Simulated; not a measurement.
# Al3Si2Tb2, PBE: a self-consistent calculation at fixed positions

Program: an electronic-structure code (development build), plane waves with its own PAW datasets. The cell is strained, with displaced atoms. It was generated, and needn't be a real material.

## Input

Lengths are in Å, energies in eV and positions fractional. Keys for the starting density, mixing and convergence are left out.

```yaml
crystal:
  lattice:
    - [-0.069879, 4.022881, 0.139673]
    - [5.180602, -2.099519, 0.072264]
    - [1.105375, -0.246116, -6.499659]
  atoms:
    - { symbol: Al, position: [0.018567, 0.027838, 0.002212] }
    - { symbol: Al, position: [0.342195, 0.625779, 0.918518] }
    - { symbol: Al, position: [0.648155, 0.377741, 0.128113] }
    - { symbol: Si, position: [0.132149, 0.186221, 0.356891] }
    - { symbol: Si, position: [0.923912, 0.812215, 0.624609] }
    - { symbol: Tb, position: [0.625317, 0.271923, 0.649985] }
    - { symbol: Tb, position: [0.420359, 0.751462, 0.318367] }
kpoints:
  mp_grid: { grid: [5, 4, 3], shift: [0.5, 0.5, 0.5] }
magnetization:
  spin_polarized: false
scf:
  occupations: { method: fermi_dirac }
  lower_state_search: "off"
hamiltonian:
  pseudopotentials: { kind: paw }
  xc: pbe
basis:
  ecutwfc: 420
```

## Result

- Free energy: -22763.8386 eV per cell, -3251.9769 eV per atom (its zero depends on the PAW datasets)
- Energy extrapolated to zero smearing: -22763.0500 eV per cell
- Valence electrons: 55
- k-points at the start of the run: 30
- Spin: not polarised

Electrons near each atom are the smooth valence density's integral over a sphere (radii in Å: Al 1.40, Si 1.40, Tb 1.40). The spheres may overlap, only waves up to 11 Å⁻¹ are summed, and the values aren't ionic charges.

| Atom | Electrons |
|---|---|
| Al 1 | 2.08 |
| Al 2 | 2.11 |
| Al 3 | 2.24 |
| Si 4 | 3.61 |
| Si 5 | 3.42 |
| Tb 6 | 17.00 |
| Tb 7 | 17.05 |

Long-wave Fourier components of the smooth valence density, as its integral over the cell times exp(-iG·r), in electrons:

| h k l | d, Å | Re | Im |
|---|---|---|---|
| 0 0 1 | 6.516 | -15.5 | -2.49 |
| 0 1 0 | 5.096 | -0.77 | -0.09 |
| 0 1 1 | 4.315 | 20.6 | 0.60 |
| 0 1 -1 | 3.768 | -19.9 | 3.58 |
| 1 -1 0 | 3.764 | -10.9 | 0.50 |
| 1 0 0 | 3.705 | -18.8 | 2.42 |
| 1 -1 -1 | 3.439 | -12.6 | 2.90 |
| 0 0 2 | 3.258 | -11.1 | -2.60 |
| 1 0 -1 | 3.241 | 21.2 | -5.77 |
| 1 0 1 | 3.201 | -4.67 | 0.36 |
| 1 -1 1 | 3.106 | 23.1 | 0.89 |
| 0 1 2 | 2.936 | -17.5 | -2.00 |
| 1 -2 0 | 2.623 | 18.4 | 0.22 |
| 1 -1 -2 | 2.620 | 21.0 | -5.51 |

This state isn't known to be the ground state.
